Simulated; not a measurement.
# Br4Os, PBE: a self-consistent calculation at fixed positions

Program: an electronic-structure code (development build), plane waves with its own PAW datasets. The cell is a known structure type with other elements put in, then strained and with its atoms displaced. It was generated, and needn't be a real material.

## Input

Lengths are in Å, energies in eV and positions fractional. Keys for the starting density, mixing and convergence are left out.

```yaml
crystal:
  lattice:
    - [4.205974, 4.419666, -0.000582]
    - [4.207379, -4.421004, 0.002365]
    - [-0.0008, 0.00126, -3.777883]
  atoms:
    - { symbol: Br, position: [0.155879, 0.834021, 0.442484] }
    - { symbol: Br, position: [0.813362, 0.187947, 0.507949] }
    - { symbol: Os, position: [0.998362, 0.982974, 0.016879] }
    - { symbol: Br, position: [0.294409, 0.287568, 0.015295] }
    - { symbol: Br, position: [0.729203, 0.753519, 0.979534] }
kpoints:
  mp_grid: { grid: [3, 3, 5], shift: [0.0, 0.0, 0.5] }
magnetization:
  spin_polarized: false
scf:
  occupations: { method: fermi_dirac, width: 0.0342 }
  lower_state_search: "off"
hamiltonian:
  pseudopotentials: { kind: paw }
  xc: pbe
basis:
  ecutwfc: 420
```

## Result

- Free energy: -22515.3112 eV per cell, -4503.0622 eV per atom (its zero depends on the PAW datasets)
- Energy extrapolated to zero smearing: -22515.2946 eV per cell
- Valence electrons: 44
- k-points at the start of the run: 23
- Spin: not polarised

Electrons near each atom are the smooth valence density's integral over a sphere (radii in Å: Br 1.40, Os 1.40). The spheres may overlap, only waves up to 11 Å⁻¹ are summed, and the values aren't ionic charges.

| Atom | Electrons |
|---|---|
| Br 1 | 6.59 |
| Br 2 | 6.14 |
| Os 3 | 15.48 |
| Br 4 | 6.05 |
| Br 5 | 6.47 |

Long-wave Fourier components of the smooth valence density, as its integral over the cell times exp(-iG·r), in electrons:

| h k l | d, Å | Re | Im |
|---|---|---|---|
| 0 1 0 | 6.096 | 17.3 | 1.12 |
| 1 0 0 | 6.094 | 16.6 | 0.76 |
| 1 -1 0 | 4.420 | 15.9 | -1.49 |
| 1 1 0 | 4.207 | 12.0 | 3.41 |
| 0 0 1 | 3.778 | 11.1 | -2.26 |
| 0 1 -1 | 3.212 | 5.68 | 2.99 |
| 1 0 1 | 3.211 | 3.73 | -1.89 |
| 1 0 -1 | 3.211 | 7.23 | 1.24 |
| 0 1 1 | 3.210 | 6.75 | 0.05 |
| 0 2 0 | 3.048 | 0.05 | 3.96 |
| 2 0 0 | 3.047 | 0.84 | 0.42 |
| 1 -1 1 | 2.873 | 15.5 | -0.81 |
| 1 -1 -1 | 2.871 | 17.6 | 0.23 |
| 1 1 -1 | 2.811 | -1.39 | 3.67 |

This state isn't known to be the ground state.
